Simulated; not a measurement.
# Nb3Cu4Te8, PBE: a self-consistent calculation at fixed positions

Program: an electronic-structure code (development build), plane waves with its own PAW datasets. The cell is a crystal's, with a point defect. It was generated, and needn't be a real material.

## Input

Lengths are in Å, energies in eV and positions fractional. Keys for the starting density, mixing and convergence are left out.

```yaml
crystal:
  lattice:
    - [7.812247, -0.098876, -0.007592]
    - [-0.090351, 7.314854, 0.022451]
    - [-0.005983, 0.019362, 6.220946]
  atoms:
    - { symbol: Nb, position: [0.802448, 0.507123, 0.995307] }
    - { symbol: Nb, position: [0.707126, 0.516104, 0.518952] }
    - { symbol: Nb, position: [0.19521, 0.505478, 0.004375] }
    - { symbol: Cu, position: [0.991067, 0.373597, 0.642486] }
    - { symbol: Cu, position: [0.502728, 0.612171, 0.142685] }
    - { symbol: Cu, position: [0.997639, 0.627266, 0.346061] }
    - { symbol: Cu, position: [0.509698, 0.386632, 0.854324] }
    - { symbol: Te, position: [0.749909, 0.174706, 0.751136] }
    - { symbol: Te, position: [0.755126, 0.832822, 0.254513] }
    - { symbol: Te, position: [0.25242, 0.825399, 0.250201] }
    - { symbol: Te, position: [0.24291, 0.172663, 0.751995] }
    - { symbol: Te, position: [5.8e-05, 0.723192, 0.753459] }
    - { symbol: Te, position: [0.501764, 0.278192, 0.257475] }
    - { symbol: Te, position: [0.005301, 0.284157, 0.24175] }
    - { symbol: Te, position: [0.501855, 0.715904, 0.757157] }
kpoints:
  mp_grid: { grid: [3, 3, 3], shift: [0.5, 0.5, 0.5] }
magnetization:
  spin_polarized: false
scf:
  occupations: { method: fermi_dirac }
  lower_state_search: "off"
hamiltonian:
  pseudopotentials: { kind: paw }
  xc: pbe
basis:
  ecutwfc: 420
```

## Result

- Free energy: -95999.7267 eV per cell, -6399.9818 eV per atom (its zero depends on the PAW datasets)
- Energy extrapolated to zero smearing: -95999.6285 eV per cell
- Valence electrons: 243
- k-points at the start of the run: 14
- Spin: not polarised

Electrons near each atom are the smooth valence density's integral over a sphere (radii in Å: Nb 1.40, Cu 1.40, Te 1.40). The spheres may overlap, only waves up to 11 Å⁻¹ are summed, and the values aren't ionic charges.

| Atom | Electrons |
|---|---|
| Nb 1 | 11.47 |
| Nb 2 | 11.41 |
| Nb 3 | 11.38 |
| Cu 4 | 18.96 |
| Cu 5 | 19.00 |
| Cu 6 | 18.98 |
| Cu 7 | 19.00 |
| Te 8 | 14.20 |
| Te 9 | 14.18 |
| Te 10 | 14.16 |
| Te 11 | 14.11 |
| Te 12 | 14.28 |
| Te 13 | 14.14 |
| Te 14 | 14.28 |
| Te 15 | 14.25 |

Long-wave Fourier components of the smooth valence density, as its integral over the cell times exp(-iG·r), in electrons:

| h k l | d, Å | Re | Im |
|---|---|---|---|
| 1 0 0 | 7.810 | 5.48 | 13.7 |
| 0 1 0 | 7.313 | -71.0 | 1.79 |
| 0 0 1 | 6.221 | 12.6 | 0.79 |
| 1 -1 0 | 5.406 | -1.40 | -11.6 |
| 1 1 0 | 5.273 | -1.65 | -11.4 |
| 1 0 -1 | 4.870 | -27.7 | -8.84 |
| 1 0 1 | 4.862 | -34.2 | -10.6 |
| 0 1 1 | 4.753 | 19.9 | -0.30 |
| 0 1 -1 | 4.724 | -43.5 | 1.86 |
| 1 -1 -1 | 4.092 | 19.0 | 7.69 |
| 1 -1 1 | 4.069 | 19.7 | 9.31 |
| 1 1 1 | 4.029 | 26.9 | 10.5 |
| 1 1 -1 | 4.016 | 15.6 | 4.64 |
| 2 0 0 | 3.905 | 43.0 | -6.07 |

This state isn't known to be the ground state.
